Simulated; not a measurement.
# Sn2N4SeS3C4, a composed functional: a self-consistent calculation at fixed positions

Program: an electronic-structure code (development build), plane waves with its own PAW datasets. The cell is a crystal's, with a point defect. It was generated, and needn't be a real material.

## Input

Lengths are in Å, energies in eV and positions fractional. Keys for the starting density, mixing and convergence are left out.

```yaml
crystal:
  lattice:
    - [5.672731, -0.004643, 0.013397]
    - [-0.290439, 4.931933, -0.004534]
    - [1.912615, 1.331997, 9.997654]
  atoms:
    - { symbol: Sn, position: [0.201423, 0.18326, 0.253691] }
    - { symbol: Sn, position: [0.81238, 0.826373, 0.73928] }
    - { symbol: "N", position: [0.774746, 0.083335, 0.909834] }
    - { symbol: "N", position: [0.224573, 0.923905, 0.092039] }
    - { symbol: "N", position: [0.409729, 0.853316, 0.346546] }
    - { symbol: "N", position: [0.590465, 0.139248, 0.647944] }
    - { symbol: Se, position: [0.860942, 0.742462, 0.408388] }
    - { symbol: S, position: [0.138818, 0.270838, 0.596026] }
    - { symbol: C, position: [0.597768, 0.816282, 0.373881] }
    - { symbol: C, position: [0.395013, 0.185613, 0.631702] }
    - { symbol: C, position: [0.748711, 0.200284, 0.997276] }
    - { symbol: C, position: [0.258587, 0.794983, 0.997002] }
    - { symbol: S, position: [0.71325, 0.363699, 0.121927] }
    - { symbol: S, position: [0.28298, 0.627542, 0.872703] }
kpoints:
  mp_grid: { grid: [3, 4, 2], shift: [0.5, 0.0, 0.0] }
magnetization:
  spin_polarized: false
scf:
  occupations: { method: fermi_dirac }
  lower_state_search: "off"
hamiltonian:
  pseudopotentials: { kind: paw }
  xc: { exchange: { rpbe: 0.57, rpw86: 0.43 }, correlation: pbe }
basis:
  ecutwfc: 420
```

## Result

- Free energy: -22875.6066 eV per cell, -1633.9719 eV per atom (its zero depends on the PAW datasets)
- Energy extrapolated to zero smearing: -22875.6066 eV per cell
- Valence electrons: 98
- k-points at the start of the run: 14
- Spin: not polarised

Electrons near each atom are the smooth valence density's integral over a sphere (radii in Å: Sn 1.40, N 1.02, Se 1.40, S 1.32, C 1.06). The spheres may overlap, only waves up to 11 Å⁻¹ are summed, and the values aren't ionic charges.

| Atom | Electrons |
|---|---|
| Sn 1 | 12.05 |
| Sn 2 | 12.01 |
| N 3 | 5.51 |
| N 4 | 5.26 |
| N 5 | 5.35 |
| N 6 | 5.32 |
| Se 7 | 15.55 |
| S 8 | 5.66 |
| C 9 | 4.97 |
| C 10 | 4.81 |
| C 11 | 5.18 |
| C 12 | 4.74 |
| S 13 | 5.77 |
| S 14 | 5.72 |

Long-wave Fourier components of the smooth valence density, as its integral over the cell times exp(-iG·r), in electrons:

| h k l | d, Å | Re | Im |
|---|---|---|---|
| 0 0 1 | 9.994 | -5.88 | -5.05 |
| 1 0 0 | 5.551 | 6.21 | 6.74 |
| 1 0 1 | 5.319 | -15.6 | -8.56 |
| 0 0 2 | 4.997 | -7.79 | 7.49 |
| 0 1 0 | 4.889 | 19.7 | 8.75 |
| 0 1 1 | 4.639 | -2.43 | -8.10 |
| 1 0 -1 | 4.492 | 9.73 | -4.06 |
| 0 1 -1 | 4.180 | 1.73 | -8.79 |
| 1 0 2 | 4.143 | -8.93 | 8.82 |
| 1 -1 0 | 3.832 | 12.3 | -5.56 |
| 0 1 2 | 3.750 | -31.1 | 2.91 |
| 1 -1 1 | 3.618 | -26.4 | 1.20 |
| 1 1 1 | 3.581 | 5.72 | -0.42 |
| 1 -1 -1 | 3.539 | -6.98 | 8.25 |

This state isn't known to be the ground state.
